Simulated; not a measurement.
# Yb2S4Li2, PBE: a self-consistent calculation at fixed positions

Program: an electronic-structure code (development build), plane waves with its own PAW datasets. The cell is a known structure type with other elements put in, at an estimated volume. It was generated, and needn't be a real material.

## Input

Lengths are in Å, energies in eV and positions fractional. Keys for the starting density, mixing and convergence are left out.

```yaml
crystal:
  lattice:
    - [0.0, 6.45318977, 0.0]
    - [3.72575138, 0.0, 0.0]
    - [0.0, -2.15106025, 6.2956217]
  atoms:
    - { symbol: Yb, position: [0.0, 0.0, 0.0] }
    - { symbol: Yb, position: [0.5, 0.5, 0.0] }
    - { symbol: S, position: [0.25716, 0.0, 0.77148] }
    - { symbol: S, position: [0.75716, 0.5, 0.77148] }
    - { symbol: S, position: [0.24284, 0.5, 0.22852] }
    - { symbol: S, position: [0.74284, 0.0, 0.22852] }
    - { symbol: Li, position: [0.0, 0.5, 0.5] }
    - { symbol: Li, position: [0.5, 0.0, 0.5] }
kpoints:
  mp_grid: { grid: [3, 5, 3], shift: [0.5, 0.5, 0.0] }
magnetization:
  spin_polarized: true
scf:
  occupations: { method: methfessel_paxton, width: 0.0517 }
hamiltonian:
  pseudopotentials: { kind: paw }
  xc: pbe
basis:
  ecutwfc: 420
```

## Result

- Free energy: -31619.7122 eV per cell, -3952.4640 eV per atom (its zero depends on the PAW datasets)
- Energy extrapolated to zero smearing: -31619.7123 eV per cell
- Valence electrons: 78
- k-points at the start of the run: 15
- Spin: collinear
- Total spin moment of the cell: about 1.3 μB

Electrons near each atom are the smooth valence density's integral over a sphere (radii in Å: Yb 1.40, S 1.32, Li 1.40). The spheres may overlap, only waves up to 11 Å⁻¹ are summed, and the values aren't ionic charges. The spin moments are the program's own, from other spheres that don't overlap.

| Atom | Electrons | Spin moment, μB |
|---|---|---|
| Yb 1 | 22.26 | 0.48 |
| Yb 2 | 22.26 | 0.48 |
| S 3 | 5.47 | 0.06 |
| S 4 | 5.47 | 0.06 |
| S 5 | 5.47 | 0.06 |
| S 6 | 5.47 | 0.06 |
| Li 7 | 2.50 | 0.00 |
| Li 8 | 2.50 | 0.00 |

Long-wave Fourier components of the smooth valence density, as its integral over the cell times exp(-iG·r), in electrons:

| h k l | d, Å | Re | Im |
|---|---|---|---|
| 0 0 1 | 6.296 | 40.8 | 0.00 |
| 1 1 0 | 3.180 | 29.6 | 0.00 |
| 1 -1 0 | 3.180 | 29.6 | 0.00 |
| 2 0 -1 | 3.180 | 29.6 | 0.00 |
| 0 0 2 | 3.148 | 26.3 | 0.00 |
| 2 0 0 | 3.053 | 25.7 | 0.00 |
| 1 1 -1 | 3.053 | 25.7 | 0.00 |
| 1 -1 -1 | 3.053 | 25.7 | 0.00 |
| 1 1 1 | 2.664 | 42.1 | 0.00 |
| 1 -1 1 | 2.664 | 42.1 | 0.00 |
| 2 0 -2 | 2.664 | 42.1 | 0.00 |
| 2 0 1 | 2.453 | 23.6 | 0.00 |
| 1 1 -2 | 2.453 | 23.6 | 0.00 |
| 1 -1 -2 | 2.453 | 23.6 | 0.00 |

This state isn't known to be the ground state.
